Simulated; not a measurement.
# Eu4Pd4Ge4, r2SCAN: a self-consistent calculation at fixed positions

Program: an electronic-structure code (development build), plane waves with its own PAW datasets. The cell is strained, with displaced atoms. It was generated, and needn't be a real material.

## Input

Lengths are in Å, energies in eV and positions fractional. Keys for the starting density, mixing and convergence are left out.

```yaml
crystal:
  lattice:
    - [6.069205, 0.072577, 0.087696]
    - [0.072049, 5.931252, 0.069933]
    - [-2.326707, 0.050956, 6.875517]
  atoms:
    - { symbol: Eu, position: [0.317734, 0.128761, 0.113399] }
    - { symbol: Eu, position: [0.174993, 0.635535, 0.388744] }
    - { symbol: Eu, position: [0.681551, 0.863512, 0.892644] }
    - { symbol: Eu, position: [0.825765, 0.366929, 0.615697] }
    - { symbol: Pd, position: [0.923787, 0.101759, 0.32318] }
    - { symbol: Pd, position: [0.568691, 0.600818, 0.17921] }
    - { symbol: Pd, position: [0.071015, 0.908017, 0.692533] }
    - { symbol: Pd, position: [0.427567, 0.392508, 0.810322] }
    - { symbol: Ge, position: [0.320048, 0.144381, 0.545668] }
    - { symbol: Ge, position: [0.182794, 0.626766, 0.939468] }
    - { symbol: Ge, position: [0.682218, 0.870821, 0.44127] }
    - { symbol: Ge, position: [0.814884, 0.374084, 0.061728] }
kpoints:
  mp_grid: { grid: [3, 3, 3], shift: [0.5, 0.5, 0.5] }
magnetization:
  spin_polarized: false
scf:
  occupations: { method: fermi_dirac }
  lower_state_search: standard
hamiltonian:
  pseudopotentials: { kind: paw }
  xc: r2scan
basis:
  ecutwfc: 500
```

## Result

- Free energy: -80255.7033 eV per cell, -6687.9753 eV per atom (its zero depends on the PAW datasets)
- Energy extrapolated to zero smearing: -80255.4257 eV per cell
- Valence electrons: 196
- k-points at the start of the run: 14
- Spin: not polarised

Electrons near each atom are the smooth valence density's integral over a sphere (radii in Å: Eu 1.40, Pd 1.40, Ge 1.40). The spheres may overlap, only waves up to 11 Å⁻¹ are summed, and the values aren't ionic charges.

| Atom | Electrons |
|---|---|
| Eu 1 | 14.75 |
| Eu 2 | 14.72 |
| Eu 3 | 14.75 |
| Eu 4 | 14.74 |
| Pd 5 | 17.62 |
| Pd 6 | 17.60 |
| Pd 7 | 17.56 |
| Pd 8 | 17.58 |
| Ge 9 | 13.23 |
| Ge 10 | 13.30 |
| Ge 11 | 13.25 |
| Ge 12 | 13.30 |

Long-wave Fourier components of the smooth valence density, as its integral over the cell times exp(-iG·r), in electrons:

| h k l | d, Å | Re | Im |
|---|---|---|---|
| 0 0 1 | 6.907 | -0.06 | -0.13 |
| 0 1 0 | 5.929 | -0.15 | -1.48 |
| 1 0 0 | 5.775 | 0.48 | 0.21 |
| 1 0 -1 | 5.304 | -30.3 | -0.96 |
| 0 1 1 | 4.550 | -21.8 | 2.06 |
| 0 1 -1 | 4.449 | -23.4 | 3.28 |
| 1 1 0 | 4.201 | 13.4 | 0.56 |
| 1 -1 0 | 4.076 | 15.6 | 0.21 |
| 1 1 -1 | 3.973 | 20.6 | -2.59 |
| 1 -1 -1 | 3.933 | -19.2 | -2.92 |
| 1 0 1 | 3.882 | -9.18 | 1.29 |
| 1 0 -2 | 3.470 | -2.15 | -1.51 |
| 0 0 2 | 3.454 | 3.55 | 1.62 |
| 1 1 1 | 3.298 | -21.1 | -0.79 |

This state isn't known to be the ground state.
